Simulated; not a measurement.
# Rh10Si4, a composed functional: a self-consistent calculation at fixed positions

Program: an electronic-structure code (development build), plane waves with its own PAW datasets. The cell is a known structure type with other elements put in, then strained and with its atoms displaced. It was generated, and needn't be a real material.

## Input

Lengths are in Å, energies in eV and positions fractional. Keys for the starting density, mixing and convergence are left out.

```yaml
crystal:
  lattice:
    - [-0.062552, 5.273841, 0.042946]
    - [6.936907, -2.717626, 0.028663]
    - [0.680821, -0.055525, -5.823023]
  atoms:
    - { symbol: Rh, position: [0.525118, 0.989555, 0.766585] }
    - { symbol: Rh, position: [0.431923, 0.022318, 0.240629] }
    - { symbol: Rh, position: [0.788192, 0.417059, 0.697683] }
    - { symbol: Rh, position: [0.357844, 0.562667, 0.824978] }
    - { symbol: Rh, position: [0.194173, 0.561203, 0.340638] }
    - { symbol: Rh, position: [0.653238, 0.428538, 0.172356] }
    - { symbol: Si, position: [0.403957, 0.194799, 0.933911] }
    - { symbol: Si, position: [0.205621, 0.813847, 0.573221] }
    - { symbol: Si, position: [0.607494, 0.784871, 0.063261] }
    - { symbol: Si, position: [0.791623, 0.197478, 0.421216] }
    - { symbol: Rh, position: [0.198633, 0.200814, 0.56966] }
    - { symbol: Rh, position: [0.988889, 0.803515, 0.937376] }
    - { symbol: Rh, position: [0.827272, 0.819051, 0.411024] }
    - { symbol: Rh, position: [0.013651, 0.216743, 0.085778] }
kpoints:
  mp_grid: { grid: [4, 3, 3], shift: [0.0, 0.5, 0.0] }
magnetization:
  spin_polarized: false
scf:
  occupations: { method: fermi_dirac, width: 0.0101 }
  lower_state_search: "off"
hamiltonian:
  pseudopotentials: { kind: paw }
  xc: { exchange: pbe, correlation: pbe }
basis:
  ecutwfc: 420
```

## Result

- Free energy: -66574.9739 eV per cell, -4755.3553 eV per atom (its zero depends on the PAW datasets)
- Energy extrapolated to zero smearing: -66574.9705 eV per cell
- Valence electrons: 186
- k-points at the start of the run: 19
- Spin: not polarised

Electrons near each atom are the smooth valence density's integral over a sphere (radii in Å: Rh 1.40, Si 1.40). The spheres may overlap, only waves up to 11 Å⁻¹ are summed, and the values aren't ionic charges.

| Atom | Electrons |
|---|---|
| Rh 1 | 16.80 |
| Rh 2 | 16.72 |
| Rh 3 | 16.14 |
| Rh 4 | 16.16 |
| Rh 5 | 16.09 |
| Rh 6 | 16.22 |
| Si 7 | 4.67 |
| Si 8 | 4.43 |
| Si 9 | 4.37 |
| Si 10 | 4.32 |
| Rh 11 | 16.23 |
| Rh 12 | 16.35 |
| Rh 13 | 16.27 |
| Rh 14 | 16.26 |

Long-wave Fourier components of the smooth valence density, as its integral over the cell times exp(-iG·r), in electrons:

| h k l | d, Å | Re | Im |
|---|---|---|---|
| 0 1 0 | 6.864 | -1.70 | -5.02 |
| 0 0 1 | 5.827 | 3.94 | -1.94 |
| 1 -1 0 | 4.958 | -3.01 | -5.02 |
| 1 0 0 | 4.887 | 1.13 | -3.54 |
| 0 1 1 | 4.701 | -2.93 | -0.87 |
| 0 1 -1 | 4.222 | 0.97 | 2.48 |
| 1 -1 -1 | 3.882 | -0.30 | 0.21 |
| 1 0 1 | 3.788 | -0.30 | -1.45 |
| 1 0 -1 | 3.702 | -3.39 | 9.55 |
| 1 -1 1 | 3.678 | -5.09 | -5.07 |
| 1 -2 0 | 3.493 | -4.49 | -9.40 |
| 0 2 0 | 3.432 | 11.1 | 5.69 |
| 1 1 0 | 3.419 | -10.3 | 0.03 |
| 1 -2 -1 | 3.128 | -23.4 | -0.86 |

This state isn't known to be the ground state.
